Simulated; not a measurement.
# Sr2RuO4, LDA +U with spin-orbit coupling: a self-consistent calculation at fixed positions

Program: an electronic-structure code (development build), plane waves with its own PAW datasets. The cell is strained, with displaced atoms. It was generated, and needn't be a real material.

## Input

Lengths are in Å, energies in eV and positions fractional. Keys for the starting density, mixing and convergence are left out.

```yaml
crystal:
  lattice:
    - [0.047093, 3.889424, -0.031417]
    - [3.971949, 0.047093, -0.041162]
    - [2.077055, 2.019804, -6.324703]
  atoms:
    - { symbol: Sr, position: [0.363154, 0.360929, 0.286707] }
    - { symbol: Sr, position: [0.652224, 0.653905, 0.694717] }
    - { symbol: Ru, position: [0.973367, 0.994405, 0.018033], spin: 2, spin_axis: [0.29857, 0.29034, -0.90915] }
    - { symbol: O, position: [0.495061, 0.014366, 0.020353] }
    - { symbol: O, position: [0.989213, 0.527027, 0.003334] }
    - { symbol: O, position: [0.179023, 0.149001, 0.674972] }
    - { symbol: O, position: [0.811382, 0.836324, 0.348388] }
kpoints:
  mp_grid: { grid: [5, 5, 3], shift: [0.0, 0.5, 0.0] }
magnetization:
  noncollinear: true
  spin_orbit: true
scf:
  occupations: { method: fermi_dirac, width: 0.0572 }
hamiltonian:
  pseudopotentials: { kind: paw_fr }
  xc: lda
  hubbard:
    projectors: all-electron-ortho-atomic
    sites: [{ species: Ru, l: d, u_eff: 3.92 }]
basis:
  ecutwfc: 420
```

## Result

- Free energy: -14872.1667 eV per cell, -2124.5952 eV per atom (its zero depends on the PAW datasets)
- Energy extrapolated to zero smearing: -14872.1621 eV per cell
- Valence electrons: 60
- k-points at the start of the run: 75
- Spin: spinor wavefunctions
- Total spin moment of the cell: about (0.2, 0.1, -2.0) μB

Electrons near each atom are the smooth valence density's integral over a sphere (radii in Å: Sr 1.40, Ru 1.40, O 0.95). The spheres may overlap, only waves up to 11 Å⁻¹ are summed, and the values aren't ionic charges. The spin moments are the program's own, under a smooth weight round each atom that overlaps its neighbours', so an atom can show some of a neighbour's spin and they needn't add up to the total.

| Atom | Electrons | Spin moment (x, y, z), μB |
|---|---|---|
| Sr 1 | 8.13 | 0.00, 0.00, -0.01 |
| Sr 2 | 8.17 | 0.00, 0.00, -0.01 |
| Ru 3 | 15.74 | 0.10, 0.05, -1.18 |
| O 4 | 5.75 | 0.04, 0.02, -0.39 |
| O 5 | 5.71 | 0.03, 0.01, -0.34 |
| O 6 | 5.56 | 0.01, 0.00, -0.08 |
| O 7 | 5.62 | 0.01, 0.00, -0.09 |

Eigenvalues of the Hubbard occupation matrices (spin and orbital together):

- Ru 3 4d: 0.34 0.39 0.41 0.41 0.46 0.54 0.86 0.99 0.99 0.99

Long-wave Fourier components of the smooth valence density, as its integral over the cell times exp(-iG·r), in electrons:

| h k l | d, Å | Re | Im |
|---|---|---|---|
| 0 0 1 | 6.287 | 14.6 | -2.21 |
| 0 1 1 | 3.809 | 8.52 | -1.23 |
| 0 1 0 | 3.764 | 9.75 | 1.38 |
| 1 0 1 | 3.731 | 10.2 | 1.01 |
| 1 0 0 | 3.698 | 7.85 | 2.49 |
| 0 0 2 | 3.143 | 6.12 | -3.93 |
| 0 1 2 | 2.913 | 8.53 | -0.85 |
| 1 0 2 | 2.873 | 8.79 | 2.14 |
| 0 1 -1 | 2.853 | 8.41 | 0.25 |
| 1 0 -1 | 2.828 | 8.08 | 0.45 |
| 1 1 1 | 2.812 | 17.7 | 1.85 |
| 1 -1 0 | 2.746 | 17.1 | -0.50 |
| 1 1 2 | 2.592 | -6.04 | 1.87 |
| 1 1 0 | 2.542 | -6.16 | 2.13 |

This state isn't known to be the ground state.
